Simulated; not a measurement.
# Ni5Er, r2SCAN +U: a self-consistent calculation at fixed positions

Program: an electronic-structure code (development build), plane waves with its own PAW datasets. The cell matches entry 1524133 of the Crystallography Open Database, at 0.989 times its volume per atom.

## Input

Lengths are in Å, energies in eV and positions fractional. Keys for the starting density, mixing and convergence are left out.

```yaml
crystal:
  lattice:
    - [4.83596604, 0.0, 0.0]
    - [-2.41798302, 4.18807212, 0.0]
    - [0.0, 0.0, 3.94927264]
  atoms:
    - { symbol: Ni, position: [0.3333, 0.6667, 0.0], spin: 2.0 }
    - { symbol: Ni, position: [0.6666, 0.3333, 0.0], spin: 2.0 }
    - { symbol: Er, position: [0.0, 0.0, 0.0], spin: 3.0 }
    - { symbol: Ni, position: [0.5, 0.0, 0.5], spin: 2.0 }
    - { symbol: Ni, position: [0.5, 0.5, 0.5], spin: 2.0 }
    - { symbol: Ni, position: [0.0, 0.5, 0.5], spin: 2.0 }
kpoints:
  mp_grid: { grid: [4, 4, 5], shift: [0.0, 0.0, 0.0] }
magnetization:
  spin_polarized: true
scf:
  occupations: { method: fermi_dirac, width: 0.0233 }
hamiltonian:
  pseudopotentials: { kind: paw }
  xc: r2scan
  hubbard:
    projectors: all-electron-ortho-atomic
    sites:
      - { species: Er, l: f, u_eff: 6.59 }
      - { species: Ni, l: d, u_eff: 4.59 }
basis:
  ecutwfc: 500
```

## Result

- Free energy: -41318.2255 eV per cell, -6886.3709 eV per atom (its zero depends on the PAW datasets)
- Energy extrapolated to zero smearing: -41318.2221 eV per cell
- Valence electrons: 112
- k-points at the start of the run: 42 (the crystal's symmetry wasn't imposed)
- Spin: collinear
- Total spin moment of the cell: about 7.0 μB

Electrons near each atom are the smooth valence density's integral over a sphere (radii in Å: Ni 1.38, Er 1.40). The spheres may overlap, only waves up to 11 Å⁻¹ are summed, and the values aren't ionic charges. The spin moments are the program's own, from other spheres that don't overlap.

| Atom | Electrons | Spin moment, μB |
|---|---|---|
| Ni 1 | 17.97 | 0.84 |
| Ni 2 | 17.97 | 0.84 |
| Er 3 | 19.83 | 2.93 |
| Ni 4 | 17.97 | 0.90 |
| Ni 5 | 17.95 | 0.93 |
| Ni 6 | 17.95 | 0.92 |

Long-wave Fourier components of the smooth valence density, as its integral over the cell times exp(-iG·r), in electrons:

| h k l | d, Å | Re | Im |
|---|---|---|---|
| 0 1 0 | 4.188 | -13.7 | 0.00 |
| 1 0 0 | 4.188 | -13.8 | 0.00 |
| 1 -1 0 | 4.188 | -13.8 | 0.00 |
| 0 0 1 | 3.949 | 1.61 | 0.00 |
| 0 1 1 | 2.873 | 13.9 | 0.00 |
| 0 1 -1 | 2.873 | 13.9 | 0.00 |
| 1 0 1 | 2.873 | 13.9 | 0.00 |
| 1 0 -1 | 2.873 | 13.9 | 0.00 |
| 1 -1 1 | 2.873 | 13.9 | 0.00 |
| 1 -1 -1 | 2.873 | 13.9 | 0.00 |
| 1 1 0 | 2.418 | 24.2 | 0.01 |
| 1 -2 0 | 2.418 | 24.2 | 0.01 |
| 2 -1 0 | 2.418 | 24.0 | 0.02 |
| 0 2 0 | 2.094 | 32.3 | 0.00 |

A later search on this cell and these settings reached a lower state, so the state above isn't the ground state. An open f shell has many self-consistent states, and a run often ends in a higher one.
